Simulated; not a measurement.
# Cd2In4Se8, r2SCAN: a self-consistent calculation at fixed positions

Program: an electronic-structure code (development build), plane waves with its own PAW datasets. The cell is a known structure type with other elements put in, then strained and with its atoms displaced. It was generated, and needn't be a real material.

## Input

Lengths are in Å, energies in eV and positions fractional. Keys for the starting density, mixing and convergence are left out.

```yaml
crystal:
  lattice:
    - [0.009131, 5.425919, 5.41707]
    - [5.431369, 0.001281, 5.42492]
    - [5.431233, 5.433633, 0.001417]
  atoms:
    - { symbol: Cd, position: [0.021487, 0.984499, 0.000376] }
    - { symbol: Cd, position: [0.261173, 0.25655, 0.237695] }
    - { symbol: In, position: [0.626662, 0.61609, 0.6378] }
    - { symbol: In, position: [0.127681, 0.622947, 0.627736] }
    - { symbol: In, position: [0.638207, 0.628136, 0.110683] }
    - { symbol: In, position: [0.633078, 0.123828, 0.627863] }
    - { symbol: Se, position: [0.391958, 0.403246, 0.374677] }
    - { symbol: Se, position: [0.436073, 0.845375, 0.864211] }
    - { symbol: Se, position: [0.406999, 0.381007, 0.844024] }
    - { symbol: Se, position: [0.877216, 0.396498, 0.866931] }
    - { symbol: Se, position: [0.823827, 0.388233, 0.389354] }
    - { symbol: Se, position: [0.863471, 0.87716, 0.864375] }
    - { symbol: Se, position: [0.385334, 0.836447, 0.415471] }
    - { symbol: Se, position: [0.889598, 0.859952, 0.403463] }
kpoints:
  mp_grid: { grid: [3, 3, 3], shift: [0.5, 0.5, 0.0] }
magnetization:
  spin_polarized: false
scf:
  occupations: { method: cold, width: 0.0132 }
  lower_state_search: "off"
hamiltonian:
  pseudopotentials: { kind: paw }
  xc: r2scan
basis:
  ecutwfc: 500
```

## Result

- Free energy: -82815.1984 eV per cell, -5915.3713 eV per atom (its zero depends on the PAW datasets)
- Energy extrapolated to zero smearing: -82815.1984 eV per cell
- Valence electrons: 220
- k-points at the start of the run: 14
- Spin: not polarised

Electrons near each atom are the smooth valence density's integral over a sphere (radii in Å: Cd 1.40, In 1.40, Se 1.40). The spheres may overlap, only waves up to 11 Å⁻¹ are summed, and the values aren't ionic charges.

| Atom | Electrons |
|---|---|
| Cd 1 | 18.83 |
| Cd 2 | 18.76 |
| In 3 | 11.72 |
| In 4 | 11.66 |
| In 5 | 11.70 |
| In 6 | 11.67 |
| Se 7 | 15.28 |
| Se 8 | 15.39 |
| Se 9 | 15.36 |
| Se 10 | 15.29 |
| Se 11 | 15.32 |
| Se 12 | 15.31 |
| Se 13 | 15.27 |
| Se 14 | 15.29 |

Long-wave Fourier components of the smooth valence density, as the integral over the cell of the density times exp(-iG·r), in electrons:

| h k l | d, Å | Re | Im |
|---|---|---|---|
| 1 1 1 | 6.269 | -6.67 | -6.08 |
| 0 1 0 | 6.267 | -8.77 | 8.60 |
| 0 0 1 | 6.267 | -3.79 | 8.81 |
| 1 0 0 | 6.255 | -8.27 | 7.35 |
| 1 0 1 | 5.429 | -3.15 | -1.73 |
| 0 1 1 | 5.427 | -0.76 | 0.33 |
| 1 1 0 | 5.420 | 7.34 | 1.41 |
| 1 1 2 | 3.841 | 31.6 | -1.88 |
| 1 2 1 | 3.838 | 32.4 | 4.13 |
| 0 1 -1 | 3.838 | 32.7 | -3.86 |
| 1 -1 0 | 3.835 | 33.5 | -2.66 |
| 2 1 1 | 3.834 | 33.5 | -12.2 |
| 1 0 -1 | 3.832 | 33.5 | 2.04 |
| 1 0 2 | 3.275 | 18.4 | 17.8 |

This state isn't known to be the ground state.
